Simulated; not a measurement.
# S7KP2Ga, r2SCAN: a self-consistent calculation at fixed positions

Program: an electronic-structure code (development build), plane waves with its own PAW datasets. The cell is a known structure type with other elements put in, then strained and with its atoms displaced. It was generated, and needn't be a real material.

## Input

Lengths are in Å, energies in eV and positions fractional. Keys for the starting density, mixing and convergence are left out.

```yaml
crystal:
  lattice:
    - [4.342002, 4.803535, -0.014144]
    - [4.353739, -4.813838, 0.039251]
    - [0.95363, 0.032267, -5.994944]
  atoms:
    - { symbol: S, position: [0.712745, 0.619119, 0.297944] }
    - { symbol: S, position: [0.361732, 0.300733, 0.71664] }
    - { symbol: S, position: [0.900387, 0.549528, 0.830892] }
    - { symbol: S, position: [0.48989, 0.112043, 0.15456] }
    - { symbol: K, position: [0.923988, 0.076584, 0.489153] }
    - { symbol: P, position: [0.943919, 0.640638, 0.09734] }
    - { symbol: P, position: [0.315473, 0.026638, 0.936835] }
    - { symbol: Ga, position: [0.48653, 0.501262, 0.019219] }
    - { symbol: S, position: [0.009916, 0.004599, 0.984145] }
    - { symbol: S, position: [0.160696, 0.522806, 0.264024] }
    - { symbol: S, position: [0.494088, 0.82843, 0.750105] }
kpoints:
  mp_grid: { grid: [3, 3, 3], shift: [0.0, 0.5, 0.5] }
magnetization:
  spin_polarized: false
scf:
  occupations: { method: cold, width: 0.0402 }
  lower_state_search: "off"
hamiltonian:
  pseudopotentials: { kind: paw }
  xc: r2scan
basis:
  ecutwfc: 500
```

## Result

- Free energy: -13196.0012 eV per cell, -1199.6365 eV per atom (its zero depends on the PAW datasets)
- Energy extrapolated to zero smearing: -13196.0012 eV per cell
- Valence electrons: 74
- k-points at the start of the run: 14
- Spin: not polarised

Electrons near each atom are the smooth valence density's integral over a sphere (radii in Å: S 1.32, K 1.40, P 1.39, Ga 1.40). The spheres may overlap, only waves up to 11 Å⁻¹ are summed, and the values aren't ionic charges.

| Atom | Electrons |
|---|---|
| S 1 | 5.77 |
| S 2 | 5.42 |
| S 3 | 5.71 |
| S 4 | 5.59 |
| K 5 | 7.81 |
| P 6 | 6.31 |
| P 7 | 5.80 |
| Ga 8 | 11.83 |
| S 9 | 5.57 |
| S 10 | 5.51 |
| S 11 | 5.34 |

Long-wave Fourier components of the smooth valence density, as its integral over the cell times exp(-iG·r), in electrons:

| h k l | d, Å | Re | Im |
|---|---|---|---|
| 0 1 0 | 6.420 | -7.43 | 0.82 |
| 1 0 0 | 6.394 | -5.58 | -0.84 |
| 0 0 1 | 5.997 | 17.6 | -1.62 |
| 1 -1 0 | 4.809 | 14.1 | -3.16 |
| 1 0 1 | 4.668 | -8.04 | -7.63 |
| 0 1 1 | 4.639 | -8.31 | 8.71 |
| 1 1 0 | 4.296 | 2.02 | 0.68 |
| 0 1 -1 | 4.164 | -11.1 | -1.54 |
| 1 0 -1 | 4.130 | -13.8 | -2.38 |
| 1 1 1 | 3.779 | 6.77 | -1.12 |
| 1 -1 1 | 3.772 | 4.54 | -10.0 |
| 1 -1 -1 | 3.731 | 5.50 | -10.5 |
| 1 1 -1 | 3.262 | -1.28 | 1.58 |
| 0 2 0 | 3.210 | 18.4 | -11.4 |

This state isn't known to be the ground state.
